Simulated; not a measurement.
# Li4S2O12F4Cu4H4, r2SCAN: a self-consistent calculation at fixed positions

Program: an electronic-structure code (development build), plane waves with its own PAW datasets. The cell is a stack of two films. It was generated, and needn't be a real material.

## Input

Lengths are in Å, energies in eV and positions fractional. Keys for the starting density, mixing and convergence are left out.

```yaml
crystal:
  lattice:
    - [5.018587, 0.038771, -0.038403]
    - [0.047698, 6.324554, -0.043223]
    - [-0.07136, -0.065286, 9.128538]
  atoms:
    - { symbol: Li, position: [0.694535, 0.920027, 0.388011] }
    - { symbol: Li, position: [0.698909, 0.411696, 0.376245] }
    - { symbol: Li, position: [0.098105, 0.667776, 0.250271] }
    - { symbol: Li, position: [0.651124, 0.171967, 0.083459] }
    - { symbol: S, position: [0.596305, 0.655182, 0.104602] }
    - { symbol: S, position: [0.194657, 0.169834, 0.231446] }
    - { symbol: O, position: [0.047156, 0.361447, 0.26905] }
    - { symbol: O, position: [0.721898, 0.834757, 0.041573] }
    - { symbol: O, position: [0.723516, 0.491335, 0.069911] }
    - { symbol: O, position: [0.035149, 0.977602, 0.275102] }
    - { symbol: O, position: [0.301833, 0.637335, 0.058088] }
    - { symbol: O, position: [0.486504, 0.16117, 0.288709] }
    - { symbol: O, position: [0.200732, 0.141279, 0.087076] }
    - { symbol: O, position: [0.575851, 0.670337, 0.254674] }
    - { symbol: F, position: [0.25396, 0.942188, 0.4784] }
    - { symbol: F, position: [0.783821, 0.444354, 0.757945] }
    - { symbol: F, position: [0.292651, 0.182041, 0.769245] }
    - { symbol: F, position: [0.723821, 0.647142, 0.474143] }
    - { symbol: Cu, position: [0.043338, 0.662076, 0.619315] }
    - { symbol: Cu, position: [0.004715, 0.161362, 0.624974] }
    - { symbol: Cu, position: [0.507434, 0.431529, 0.637684] }
    - { symbol: Cu, position: [0.525921, 0.930475, 0.622022] }
    - { symbol: O, position: [0.873573, 0.925801, 0.728627] }
    - { symbol: O, position: [0.189614, 0.411285, 0.532398] }
    - { symbol: O, position: [0.68712, 0.181237, 0.535243] }
    - { symbol: O, position: [0.34565, 0.697387, 0.728619] }
    - { symbol: H, position: [0.844709, 0.923786, 0.834022] }
    - { symbol: H, position: [0.831518, 0.413233, 0.962798] }
    - { symbol: H, position: [0.339326, 0.193, 0.952207] }
    - { symbol: H, position: [0.356105, 0.681529, 0.82939] }
kpoints:
  mp_grid: { grid: [4, 3, 2], shift: [0.0, 0.0, 0.0] }
magnetization:
  spin_polarized: false
scf:
  occupations: { method: tetrahedron }
  lower_state_search: "off"
hamiltonian:
  pseudopotentials: { kind: paw }
  xc: r2scan
basis:
  ecutwfc: 500
```

## Result

- Free energy: -39272.3821 eV per cell, -1309.0794 eV per atom (its zero depends on the PAW datasets)
- Valence electrons: 204
- k-points at the start of the run: 14
- Spin: not polarised

Electrons near each atom are the smooth valence density's integral over a sphere (radii in Å: Li 1.40, S 1.32, O 0.95, F 0.96, Cu 1.40, H 0.66). The spheres may overlap, only waves up to 11 Å⁻¹ are summed, and the values aren't ionic charges.

| Atom | Electrons |
|---|---|
| Li 1 | 3.52 |
| Li 2 | 3.97 |
| Li 3 | 3.10 |
| Li 4 | 2.92 |
| S 5 | 12.09 |
| S 6 | 10.63 |
| O 7 | 6.04 |
| O 8 | 6.03 |
| O 9 | 6.40 |
| O 10 | 5.93 |
| O 11 | 5.91 |
| O 12 | 5.90 |
| O 13 | 6.20 |
| O 14 | 6.18 |
| F 15 | 6.74 |
| F 16 | 6.76 |
| F 17 | 6.68 |
| F 18 | 6.78 |
| Cu 19 | 19.06 |
| Cu 20 | 19.30 |
| Cu 21 | 19.46 |
| Cu 22 | 19.03 |
| O 23 | 5.89 |
| O 24 | 5.63 |
| O 25 | 5.72 |
| O 26 | 5.97 |
| H 27 | 1.02 |
| H 28 | 0.52 |
| H 29 | 0.44 |
| H 30 | 1.16 |

Long-wave Fourier components of the smooth valence density, as its integral over the cell times exp(-iG·r), in electrons:

| h k l | d, Å | Re | Im |
|---|---|---|---|
| 0 0 1 | 9.127 | -53.1 | 31.2 |
| 0 1 0 | 6.324 | -1.39 | 0.14 |
| 0 1 -1 | 5.232 | -5.86 | 6.20 |
| 0 1 1 | 5.165 | -5.61 | 1.32 |
| 1 0 0 | 5.018 | -6.07 | 0.70 |
| 0 0 2 | 4.564 | -10.7 | -76.8 |
| 1 0 -1 | 4.426 | -4.29 | 1.99 |
| 1 0 1 | 4.369 | -3.78 | 1.22 |
| 1 1 0 | 3.960 | -3.28 | -15.1 |
| 1 -1 0 | 3.902 | 13.6 | -0.66 |
| 0 1 -2 | 3.725 | -3.45 | 5.05 |
| 0 1 2 | 3.676 | 0.80 | 14.3 |
| 1 1 -1 | 3.660 | 9.90 | -14.6 |
| 1 1 1 | 3.606 | -10.7 | 2.98 |

This state isn't known to be the ground state.
